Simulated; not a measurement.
# NiO2H2, a composed functional: a self-consistent calculation at fixed positions

Program: an electronic-structure code (development build), plane waves with its own PAW datasets. The cell is a known structure type with other elements put in, at an estimated volume. It was generated, and needn't be a real material.

## Input

Lengths are in Å, energies in eV and positions fractional. Keys for the starting density, mixing and convergence are left out.

```yaml
crystal:
  lattice:
    - [1.50094338, 2.59970791, 0.0]
    - [-1.50094338, 2.59970791, 0.0]
    - [0.0, 0.0, 4.55346578]
  atoms:
    - { symbol: Ni, position: [0.0, 0.0, 0.0], spin: -0.9 }
    - { symbol: O, position: [0.3333, 0.3334, 0.2216], spin: 0.6 }
    - { symbol: O, position: [0.6667, 0.6666, 0.7784], spin: 0.6 }
    - { symbol: H, position: [0.3333, 0.3334, 0.4303], spin: 0.6 }
    - { symbol: H, position: [0.6667, 0.6666, 0.5697], spin: 0.6 }
kpoints:
  mp_grid: { grid: [4, 4, 2], shift: [0, 0, 0] }
magnetization:
  spin_polarized: true
scf:
  occupations: { method: fermi_dirac }
hamiltonian:
  pseudopotentials: { kind: paw }
  xc:
    exchange: pbe
    correlation: pbe
    exx: [{ coeff: 0.212, omega: 0.443 }, { coeff: 0.039 }]
basis:
  ecutwfc: 420
```

## Result

The hybrid ran on the mesh above. Its free energy and density were then corrected to a 7×7×4 mesh, by adding the change that a PBE run showed between the two meshes.

- Free energy: -7004.7732 eV per cell, -1400.9546 eV per atom (its zero depends on the PAW datasets)
- Valence electrons: 32
- k-points at the start of the run: 14
- Spin: collinear
- Total spin moment of the cell: about -2.0 μB

Electrons near each atom are the smooth valence density's integral over a sphere (radii in Å: Ni 1.38, O 0.95, H 0.66). The spheres may overlap, only waves up to 11 Å⁻¹ are summed, and the values aren't ionic charges. The spin moments are the program's own, from other spheres that don't overlap.

| Atom | Electrons | Spin moment, μB |
|---|---|---|
| Ni 1 | 17.98 | -1.69 |
| O 2 | 5.96 | -0.06 |
| O 3 | 5.96 | -0.06 |
| H 4 | 1.11 | 0.00 |
| H 5 | 1.11 | 0.00 |

Long-wave Fourier components of the smooth valence density, as its integral over the cell times exp(-iG·r), in electrons:

| h k l | d, Å | Re | Im |
|---|---|---|---|
| 0 0 1 | 4.553 | 16.2 | 0.00 |
| 0 1 0 | 2.600 | 8.04 | 0.00 |
| 1 0 0 | 2.600 | 8.05 | 0.00 |
| 1 1 0 | 2.600 | 8.05 | 0.00 |
| 0 0 2 | 2.277 | 5.15 | 0.00 |
| 0 1 1 | 2.258 | 4.88 | 0.00 |
| 0 1 -1 | 2.258 | 17.6 | 0.00 |
| 1 1 1 | 2.258 | 17.6 | 0.00 |
| 1 1 -1 | 2.258 | 4.88 | 0.00 |
| 1 0 1 | 2.258 | 4.88 | 0.00 |
| 1 0 -1 | 2.258 | 17.6 | 0.00 |
| 0 1 2 | 1.713 | 10.2 | 0.00 |
| 0 1 -2 | 1.713 | 12.2 | 0.00 |
| 1 1 2 | 1.713 | 12.2 | 0.00 |

This state isn't known to be the ground state.
